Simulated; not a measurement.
# Sr2Se2Cl6, r2SCAN: a self-consistent calculation at fixed positions

Program: an electronic-structure code (development build), plane waves with its own PAW datasets. The cell is a known structure type with other elements put in, at an estimated volume. It was generated, and needn't be a real material.

## Input

Lengths are in Å, energies in eV and positions fractional. Keys for the starting density, mixing and convergence are left out.

```yaml
crystal:
  lattice:
    - [7.934113, 0.0, 0.0]
    - [0.0, 6.611438, 0.0]
    - [-1.610491, 0.0, 5.133106]
  atoms:
    - { symbol: Sr, position: [0.7016, 0.25, 0.3473] }
    - { symbol: Sr, position: [0.2984, 0.75, 0.6527] }
    - { symbol: Se, position: [0.1566, 0.25, 0.0639] }
    - { symbol: Se, position: [0.8434, 0.75, 0.9361] }
    - { symbol: Cl, position: [0.1081, 0.25, 0.6735] }
    - { symbol: Cl, position: [0.8919, 0.75, 0.3265] }
    - { symbol: Cl, position: [0.3287, 0.4855, 0.1743] }
    - { symbol: Cl, position: [0.6713, 0.9855, 0.8257] }
    - { symbol: Cl, position: [0.6713, 0.5145, 0.8257] }
    - { symbol: Cl, position: [0.3287, 0.0145, 0.1743] }
kpoints:
  mp_grid: { grid: [3, 3, 4], shift: [0.5, 0.5, 0.0] }
magnetization:
  spin_polarized: false
scf:
  occupations: { method: fermi_dirac }
  lower_state_search: "off"
hamiltonian:
  pseudopotentials: { kind: paw }
  xc: r2scan
basis:
  ecutwfc: 500
```

## Result

- Free energy: -24567.3989 eV per cell, -2456.7399 eV per atom (its zero depends on the PAW datasets)
- Energy extrapolated to zero smearing: -24567.3088 eV per cell
- Valence electrons: 94
- k-points at the start of the run: 14
- Spin: not polarised

Electrons near each atom are the smooth valence density's integral over a sphere (radii in Å: Sr 1.40, Se 1.40, Cl 1.28). The spheres may overlap, only waves up to 11 Å⁻¹ are summed, and the values aren't ionic charges.

| Atom | Electrons |
|---|---|
| Sr 1 | 7.91 |
| Sr 2 | 7.91 |
| Se 3 | 15.97 |
| Se 4 | 15.97 |
| Cl 5 | 6.46 |
| Cl 6 | 6.46 |
| Cl 7 | 6.48 |
| Cl 8 | 6.48 |
| Cl 9 | 6.48 |
| Cl 10 | 6.48 |

Long-wave Fourier components of the smooth valence density, as its integral over the cell times exp(-iG·r), in electrons:

| h k l | d, Å | Re | Im |
|---|---|---|---|
| 1 0 0 | 7.570 | 9.31 | 0.00 |
| 0 0 1 | 5.133 | 22.2 | 0.00 |
| 1 0 -1 | 5.000 | 16.8 | 0.00 |
| 1 1 0 | 4.980 | -17.8 | 0.00 |
| 1 -1 0 | 4.980 | 17.8 | 0.00 |
| 0 1 1 | 4.054 | -12.8 | 0.00 |
| 0 1 -1 | 4.054 | 12.8 | 0.00 |
| 1 1 -1 | 3.988 | -28.2 | 0.00 |
| 1 -1 -1 | 3.988 | 28.2 | 0.00 |
| 2 0 0 | 3.785 | -26.3 | 0.00 |
| 1 0 1 | 3.758 | -0.76 | 0.00 |
| 2 0 -1 | 3.605 | -14.9 | 0.00 |
| 0 2 0 | 3.306 | -25.4 | 0.00 |
| 2 1 0 | 3.285 | -33.4 | 0.00 |

This state isn't known to be the ground state.
